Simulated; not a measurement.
# MnLa, PBEsol: a self-consistent calculation at fixed positions

Program: an electronic-structure code (development build), plane waves with its own PAW datasets. The cell is a known structure type with other elements put in, then strained and with its atoms displaced. It was generated, and needn't be a real material.

## Input

Lengths are in Å, energies in eV and positions fractional. Keys for the starting density, mixing and convergence are left out.

```yaml
crystal:
  lattice:
    - [3.498877, -0.059347, 0.087316]
    - [-0.059347, 3.479263, -0.0661]
    - [0.087316, -0.0661, 3.43]
  atoms:
    - { symbol: Mn, position: [0.007721, 0.010792, 0.025381] }
    - { symbol: La, position: [0.497949, 0.486902, 0.467878] }
kpoints:
  mp_grid: { grid: [5, 5, 5], shift: [0.5, 0.0, 0.0] }
magnetization:
  spin_polarized: false
scf:
  occupations: { method: fermi_dirac }
  lower_state_search: "off"
hamiltonian:
  pseudopotentials: { kind: paw }
  xc: pbesol
basis:
  ecutwfc: 420
```

## Result

- Free energy: -10028.5126 eV per cell, -5014.2563 eV per atom (its zero depends on the PAW datasets)
- Energy extrapolated to zero smearing: -10028.4251 eV per cell
- Valence electrons: 26
- k-points at the start of the run: 63
- Spin: not polarised

Electrons near each atom are the smooth valence density's integral over a sphere (radii in Å: Mn 1.40, La 1.40). The spheres may overlap, only waves up to 11 Å⁻¹ are summed, and the values aren't ionic charges.

| Atom | Electrons |
|---|---|
| Mn 1 | 14.44 |
| La 2 | 8.48 |

Long-wave Fourier components of the smooth valence density, as its integral over the cell times exp(-iG·r), in electrons:

| h k l | d, Å | Re | Im |
|---|---|---|---|
| 1 0 0 | 3.494 | 6.26 | -0.62 |
| 0 1 0 | 3.476 | 6.27 | -1.20 |
| 0 0 1 | 3.425 | 6.25 | -2.80 |
| 1 0 1 | 2.509 | 11.7 | -1.33 |
| 1 -1 0 | 2.505 | 11.9 | 0.00 |
| 0 1 -1 | 2.486 | 11.8 | 0.52 |
| 1 1 0 | 2.425 | 11.4 | -0.80 |
| 0 1 1 | 2.396 | 11.0 | -1.32 |
| 1 0 -1 | 2.388 | 11.2 | 0.52 |
| 1 -1 1 | 2.085 | 6.07 | -1.31 |
| 1 1 1 | 1.987 | 5.80 | -2.44 |
| 1 1 -1 | 1.971 | 6.01 | 0.46 |
| 1 -1 -1 | 1.965 | 5.93 | 1.67 |
| 2 0 0 | 1.747 | 7.03 | -0.60 |

This state isn't known to be the ground state.
